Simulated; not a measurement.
# Zn2Bi2Ba2, PBE: a self-consistent calculation at fixed positions

Program: an electronic-structure code (development build), plane waves with its own PAW datasets. The cell is a known structure type with other elements put in, then strained and with its atoms displaced. It was generated, and needn't be a real material.

## Input

Lengths are in Å, energies in eV and positions fractional. Keys for the starting density, mixing and convergence are left out.

```yaml
crystal:
  lattice:
    - [4.848622, 0.014259, 0.012652]
    - [-2.411962, 4.259939, 0.013559]
    - [0.025619, 0.046495, 9.911133]
  atoms:
    - { symbol: Zn, position: [0.27512, 0.638533, 0.744893] }
    - { symbol: Zn, position: [0.655657, 0.258793, 0.243831] }
    - { symbol: Bi, position: [0.375854, 0.765259, 0.241083] }
    - { symbol: Bi, position: [0.628565, 0.344843, 0.758613] }
    - { symbol: Ba, position: [0.037887, 0.962778, 0.997312] }
    - { symbol: Ba, position: [0.932492, 0.978666, 0.503472] }
kpoints:
  mp_grid: { grid: [4, 4, 2], shift: [0.5, 0.0, 0.0] }
magnetization:
  spin_polarized: false
scf:
  occupations: { method: fermi_dirac }
  lower_state_search: "off"
hamiltonian:
  pseudopotentials: { kind: paw }
  xc: pbe
basis:
  ecutwfc: 420
```

## Result

- Free energy: -43331.0221 eV per cell, -7221.8370 eV per atom (its zero depends on the PAW datasets)
- Energy extrapolated to zero smearing: -43330.9378 eV per cell
- Valence electrons: 74
- k-points at the start of the run: 16
- Spin: not polarised

Electrons near each atom are the smooth valence density's integral over a sphere (radii in Å: Zn 1.40, Bi 1.40, Ba 1.40). The spheres may overlap, only waves up to 11 Å⁻¹ are summed, and the values aren't ionic charges.

| Atom | Electrons |
|---|---|
| Zn 1 | 11.15 |
| Zn 2 | 11.62 |
| Bi 3 | 13.21 |
| Bi 4 | 12.96 |
| Ba 5 | 7.38 |
| Ba 6 | 7.35 |

Long-wave Fourier components of the smooth valence density, as its integral over the cell times exp(-iG·r), in electrons:

| h k l | d, Å | Re | Im |
|---|---|---|---|
| 0 0 1 | 9.911 | 1.63 | 0.33 |
| 0 0 2 | 4.955 | -31.0 | -1.59 |
| 0 1 0 | 4.267 | -0.97 | 1.59 |
| 1 0 0 | 4.226 | -11.7 | -0.41 |
| 1 -1 0 | 4.205 | -14.5 | -3.02 |
| 0 1 1 | 3.932 | 1.39 | -12.1 |
| 0 1 -1 | 3.906 | -1.63 | 12.1 |
| 1 0 1 | 3.900 | 2.35 | 1.56 |
| 1 0 -1 | 3.875 | -3.60 | -6.80 |
| 1 -1 -1 | 3.871 | -4.21 | -11.4 |
| 1 -1 1 | 3.871 | 2.28 | 2.73 |
| 0 0 3 | 3.304 | -3.03 | 0.54 |
| 0 1 2 | 3.248 | 19.2 | 1.76 |
| 1 0 2 | 3.230 | 24.2 | 2.37 |

This state isn't known to be the ground state.
